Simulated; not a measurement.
# Co3La3Gd3, LDA: a self-consistent calculation at fixed positions

Program: an electronic-structure code (development build), plane waves with its own PAW datasets. The cell is a known structure type with other elements put in, at an estimated volume. It was generated, and needn't be a real material.

## Input

Lengths are in Å, energies in eV and positions fractional. Keys for the starting density, mixing and convergence are left out.

```yaml
crystal:
  lattice:
    - [3.94626642, 6.83513472, 0.0]
    - [-3.94626642, 6.83513472, 0.0]
    - [0.0, 0.0, 4.30692488]
  atoms:
    - { symbol: Co, position: [0.754, 0.246, 0.5] }
    - { symbol: Co, position: [0.246, 0.0, 0.5] }
    - { symbol: Co, position: [0.0, 0.754, 0.5] }
    - { symbol: La, position: [0.0, 0.0, 0.0] }
    - { symbol: La, position: [0.3333, 0.3334, 0.5] }
    - { symbol: La, position: [0.6667, 0.6666, 0.5] }
    - { symbol: Gd, position: [0.4125, 0.5875, 0.0] }
    - { symbol: Gd, position: [0.5875, 0.0, 0.0] }
    - { symbol: Gd, position: [0.0, 0.4125, 0.0] }
kpoints:
  mp_grid: { grid: [3, 3, 4], shift: [0.0, 0.0, 0.5] }
magnetization:
  spin_polarized: false
scf:
  occupations: { method: fermi_dirac }
  lower_state_search: "off"
hamiltonian:
  pseudopotentials: { kind: paw }
  xc: lda
basis:
  ecutwfc: 420
```

## Result

- Free energy: -60774.2144 eV per cell, -6752.6905 eV per atom (its zero depends on the PAW datasets)
- Energy extrapolated to zero smearing: -60772.8093 eV per cell
- Valence electrons: 138
- k-points at the start of the run: 8
- Spin: not polarised

Electrons near each atom are the smooth valence density's integral over a sphere (radii in Å: Co 1.39, La 1.40, Gd 1.40). The spheres may overlap, only waves up to 11 Å⁻¹ are summed, and the values aren't ionic charges.

| Atom | Electrons |
|---|---|
| Co 1 | 16.33 |
| Co 2 | 16.33 |
| Co 3 | 16.33 |
| La 4 | 8.39 |
| La 5 | 8.43 |
| La 6 | 8.43 |
| Gd 7 | 15.91 |
| Gd 8 | 15.91 |
| Gd 9 | 15.91 |

Long-wave Fourier components of the smooth valence density, as its integral over the cell times exp(-iG·r), in electrons:

| h k l | d, Å | Re | Im |
|---|---|---|---|
| 1 1 0 | 6.835 | 5.59 | 0.00 |
| 1 0 0 | 6.835 | 5.59 | 0.00 |
| 0 1 0 | 6.835 | 5.58 | 0.00 |
| 0 0 1 | 4.307 | -10.0 | 0.00 |
| 2 1 0 | 3.946 | -11.8 | 3.05 |
| 1 -1 0 | 3.946 | -11.8 | -3.05 |
| 1 2 0 | 3.946 | -11.8 | -3.05 |
| 1 0 1 | 3.644 | -12.4 | 0.00 |
| 1 0 -1 | 3.644 | -12.4 | 0.00 |
| 1 1 1 | 3.644 | -12.4 | 0.00 |
| 1 1 -1 | 3.644 | -12.4 | 0.00 |
| 0 1 1 | 3.644 | -12.4 | 0.00 |
| 0 1 -1 | 3.644 | -12.4 | 0.00 |
| 2 2 0 | 3.418 | 8.79 | 0.00 |

This state isn't known to be the ground state.
